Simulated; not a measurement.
# F2S2Ho2, PBE: a self-consistent calculation at fixed positions

Program: an electronic-structure code (development build), plane waves with its own PAW datasets. The cell is strained, with displaced atoms. It was generated, and needn't be a real material.

## Input

Lengths are in Å, energies in eV and positions fractional. Keys for the starting density, mixing and convergence are left out.

```yaml
crystal:
  lattice:
    - [3.687771, -0.002114, 0.014734]
    - [-0.002114, 3.709293, 0.014855]
    - [0.026688, 0.026907, 6.552255]
  atoms:
    - { symbol: F, position: [0.746597, 0.185534, 0.016679] }
    - { symbol: F, position: [0.248658, 0.740997, 0.952013] }
    - { symbol: S, position: [0.235771, 0.208649, 0.625861] }
    - { symbol: S, position: [0.759704, 0.780081, 0.337364] }
    - { symbol: Ho, position: [0.209243, 0.257036, 0.249591] }
    - { symbol: Ho, position: [0.747576, 0.738561, 0.75625] }
kpoints:
  mp_grid: { grid: [5, 5, 3], shift: [0.0, 0.5, 0.0] }
magnetization:
  spin_polarized: false
scf:
  occupations: { method: fermi_dirac }
  lower_state_search: "off"
hamiltonian:
  pseudopotentials: { kind: paw }
  xc: pbe
basis:
  ecutwfc: 420
```

## Result

- Free energy: -26064.0996 eV per cell, -4344.0166 eV per atom (its zero depends on the PAW datasets)
- Energy extrapolated to zero smearing: -26063.4585 eV per cell
- Valence electrons: 68
- k-points at the start of the run: 38
- Spin: not polarised

Electrons near each atom are the smooth valence density's integral over a sphere (radii in Å: F 0.96, S 1.32, Ho 1.40). The spheres may overlap, only waves up to 11 Å⁻¹ are summed, and the values aren't ionic charges.

| Atom | Electrons |
|---|---|
| F 1 | 6.74 |
| F 2 | 6.75 |
| S 3 | 5.54 |
| S 4 | 5.53 |
| Ho 5 | 19.11 |
| Ho 6 | 19.02 |

Long-wave Fourier components of the smooth valence density, as its integral over the cell times exp(-iG·r), in electrons:

| h k l | d, Å | Re | Im |
|---|---|---|---|
| 0 0 1 | 6.552 | 7.49 | 0.54 |
| 0 1 0 | 3.709 | 1.85 | 0.48 |
| 1 0 0 | 3.688 | 4.14 | 0.47 |
| 0 0 2 | 3.276 | -19.7 | 2.79 |
| 0 1 1 | 3.239 | -25.0 | 0.61 |
| 1 0 1 | 3.225 | -21.3 | -2.48 |
| 0 1 -1 | 3.217 | 27.0 | 1.90 |
| 1 0 -1 | 3.203 | 20.5 | 5.04 |
| 1 -1 0 | 2.617 | 18.2 | 4.97 |
| 1 1 0 | 2.614 | -18.4 | -1.41 |
| 0 1 2 | 2.465 | -5.02 | -1.88 |
| 1 0 2 | 2.459 | -3.33 | -0.42 |
| 0 1 -2 | 2.446 | 10.5 | -0.35 |
| 1 0 -2 | 2.439 | -2.53 | -0.34 |

This state isn't known to be the ground state.
